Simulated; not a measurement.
# Ca2Al2F10, PBE: a self-consistent calculation at fixed positions

Program: an electronic-structure code (development build), plane waves with its own PAW datasets. The cell is strained, with displaced atoms. It was generated, and needn't be a real material.

## Input

Lengths are in Å, energies in eV and positions fractional. Keys for the starting density, mixing and convergence are left out.

```yaml
crystal:
  lattice:
    - [4.40965, 3.119968, -0.004812]
    - [4.480613, -3.217836, -0.111945]
    - [3.263349, -0.147863, -6.468943]
  atoms:
    - { symbol: Ca, position: [0.502471, 0.462147, 0.753657] }
    - { symbol: Ca, position: [0.409881, 0.551913, 0.25495] }
    - { symbol: Al, position: [0.017852, 0.980449, 0.001973] }
    - { symbol: Al, position: [0.974202, 0.003837, 0.504083] }
    - { symbol: F, position: [0.889599, 0.055317, 0.764264] }
    - { symbol: F, position: [0.024073, 0.936206, 0.252028] }
    - { symbol: F, position: [0.736357, 0.313236, 0.023893] }
    - { symbol: F, position: [0.694544, 0.272341, 0.474159] }
    - { symbol: F, position: [0.279632, 0.690617, 0.958983] }
    - { symbol: F, position: [0.275254, 0.715923, 0.560122] }
    - { symbol: F, position: [0.741811, 0.800072, 0.127447] }
    - { symbol: F, position: [0.20176, 0.253579, 0.404005] }
    - { symbol: F, position: [0.228144, 0.188833, 0.91206] }
    - { symbol: F, position: [0.790692, 0.776743, 0.637032] }
kpoints:
  mp_grid: { grid: [4, 4, 3], shift: [0.5, 0.0, 0.5] }
magnetization:
  spin_polarized: false
scf:
  occupations: { method: fermi_dirac }
  lower_state_search: "off"
hamiltonian:
  pseudopotentials: { kind: paw }
  xc: pbe
basis:
  ecutwfc: 420
```

## Result

- Free energy: -12814.5008 eV per cell, -915.3215 eV per atom (its zero depends on the PAW datasets)
- Energy extrapolated to zero smearing: -12814.5008 eV per cell
- Valence electrons: 96
- k-points at the start of the run: 24
- Spin: not polarised

Electrons near each atom are the smooth valence density's integral over a sphere (radii in Å: Ca 1.40, Al 1.40, F 0.96). The spheres may overlap, only waves up to 11 Å⁻¹ are summed, and the values aren't ionic charges.

| Atom | Electrons |
|---|---|
| Ca 1 | 8.77 |
| Ca 2 | 8.64 |
| Al 3 | 4.80 |
| Al 4 | 4.74 |
| F 5 | 6.80 |
| F 6 | 6.83 |
| F 7 | 6.74 |
| F 8 | 6.80 |
| F 9 | 6.81 |
| F 10 | 6.79 |
| F 11 | 6.76 |
| F 12 | 6.77 |
| F 13 | 6.83 |
| F 14 | 6.83 |

Long-wave Fourier components of the smooth valence density, as its integral over the cell times exp(-iG·r), in electrons:

| h k l | d, Å | Re | Im |
|---|---|---|---|
| 0 0 1 | 6.423 | 1.26 | 2.13 |
| 0 1 0 | 4.948 | -1.61 | 1.10 |
| 1 0 0 | 4.928 | -0.82 | -0.55 |
| 0 1 1 | 4.705 | 2.85 | 0.63 |
| 1 0 1 | 4.524 | -3.70 | -1.43 |
| 1 1 1 | 4.381 | -0.84 | -1.74 |
| 1 1 0 | 3.942 | 27.7 | 7.09 |
| 1 0 -1 | 3.493 | 2.65 | 2.19 |
| 0 1 -1 | 3.430 | -0.90 | 0.28 |
| 1 1 2 | 3.364 | 1.15 | -5.97 |
| 0 0 2 | 3.211 | 1.44 | -0.22 |
| 0 1 2 | 3.195 | 19.8 | -8.24 |
| 1 -1 0 | 3.167 | 19.7 | 6.73 |
| 1 0 2 | 3.086 | 18.1 | -2.48 |

This state isn't known to be the ground state.
